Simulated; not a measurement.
# In2Sb4S8Er2, PBE: a self-consistent calculation at fixed positions

Program: an electronic-structure code (development build), plane waves with its own PAW datasets. The cell is a known structure type with other elements put in, at an estimated volume. It was generated, and needn't be a real material.

## Input

Lengths are in Å, energies in eV and positions fractional. Keys for the starting density, mixing and convergence are left out.

```yaml
crystal:
  lattice:
    - [0.0, 3.798253, 0.0]
    - [9.799828, -1.899126, 0.0]
    - [-4.527316, 1.899126, -10.021392]
  atoms:
    - { symbol: In, position: [0.16236, 0.88522, 0.5605] }
    - { symbol: In, position: [0.83764, 0.11478, 0.4395] }
    - { symbol: Sb, position: [0.45245, 0.68286, 0.77796] }
    - { symbol: Sb, position: [0.54755, 0.31714, 0.22204] }
    - { symbol: Sb, position: [0.79851, 0.69173, 0.09471] }
    - { symbol: Sb, position: [0.20149, 0.30827, 0.90529] }
    - { symbol: S, position: [0.18214, 0.49788, 0.1336] }
    - { symbol: S, position: [0.81786, 0.50212, 0.8664] }
    - { symbol: S, position: [0.40261, 0.82457, 0.01935] }
    - { symbol: S, position: [0.59739, 0.17543, 0.98065] }
    - { symbol: S, position: [0.03729, 0.85728, 0.7827] }
    - { symbol: S, position: [0.96271, 0.14272, 0.2173] }
    - { symbol: Er, position: [0.60543, 0.68056, 0.4697] }
    - { symbol: Er, position: [0.39457, 0.31944, 0.5303] }
    - { symbol: S, position: [0.28816, 0.92494, 0.34862] }
    - { symbol: S, position: [0.71184, 0.07506, 0.65138] }
kpoints:
  mp_grid: { grid: [5, 2, 2], shift: [0.5, 0.5, 0.5] }
magnetization:
  spin_polarized: false
scf:
  occupations: { method: fermi_dirac }
  lower_state_search: "off"
hamiltonian:
  pseudopotentials: { kind: paw }
  xc: pbe
basis:
  ecutwfc: 420
```

## Result

- Free energy: -68522.1084 eV per cell, -4282.6318 eV per atom (its zero depends on the PAW datasets)
- Energy extrapolated to zero smearing: -68521.5105 eV per cell
- Valence electrons: 178
- k-points at the start of the run: 10
- Spin: not polarised

Electrons near each atom are the smooth valence density's integral over a sphere (radii in Å: In 1.40, Sb 1.40, S 1.32, Er 1.40). The spheres may overlap, only waves up to 11 Å⁻¹ are summed, and the values aren't ionic charges.

| Atom | Electrons |
|---|---|
| In 1 | 11.87 |
| In 2 | 11.87 |
| Sb 3 | 13.09 |
| Sb 4 | 13.09 |
| Sb 5 | 13.01 |
| Sb 6 | 13.01 |
| S 7 | 5.35 |
| S 8 | 5.35 |
| S 9 | 5.34 |
| S 10 | 5.34 |
| S 11 | 5.33 |
| S 12 | 5.33 |
| Er 13 | 20.15 |
| Er 14 | 20.15 |
| S 15 | 5.37 |
| S 16 | 5.37 |

Long-wave Fourier components of the smooth valence density, as its integral over the cell times exp(-iG·r), in electrons:

| h k l | d, Å | Re | Im |
|---|---|---|---|
| 0 0 1 | 10.021 | -21.3 | 0.00 |
| 0 1 0 | 8.931 | -10.0 | 0.00 |
| 0 1 -1 | 8.673 | -3.99 | 0.00 |
| 0 1 1 | 5.617 | -25.2 | 0.00 |
| 0 1 -2 | 5.426 | -5.57 | 0.00 |
| 0 0 2 | 5.011 | 32.5 | 0.00 |
| 0 2 -1 | 4.896 | 6.54 | 0.00 |
| 0 2 0 | 4.465 | -45.7 | 0.00 |
| 0 2 -2 | 4.336 | -24.3 | 0.00 |
| 0 1 2 | 3.759 | 4.54 | 0.00 |
| 1 -1 1 | 3.710 | -27.5 | 0.00 |
| 1 0 0 | 3.710 | -27.5 | 0.00 |
| 0 1 -3 | 3.662 | -23.4 | 0.00 |
| 1 0 1 | 3.598 | 33.5 | 0.00 |

This state isn't known to be the ground state.
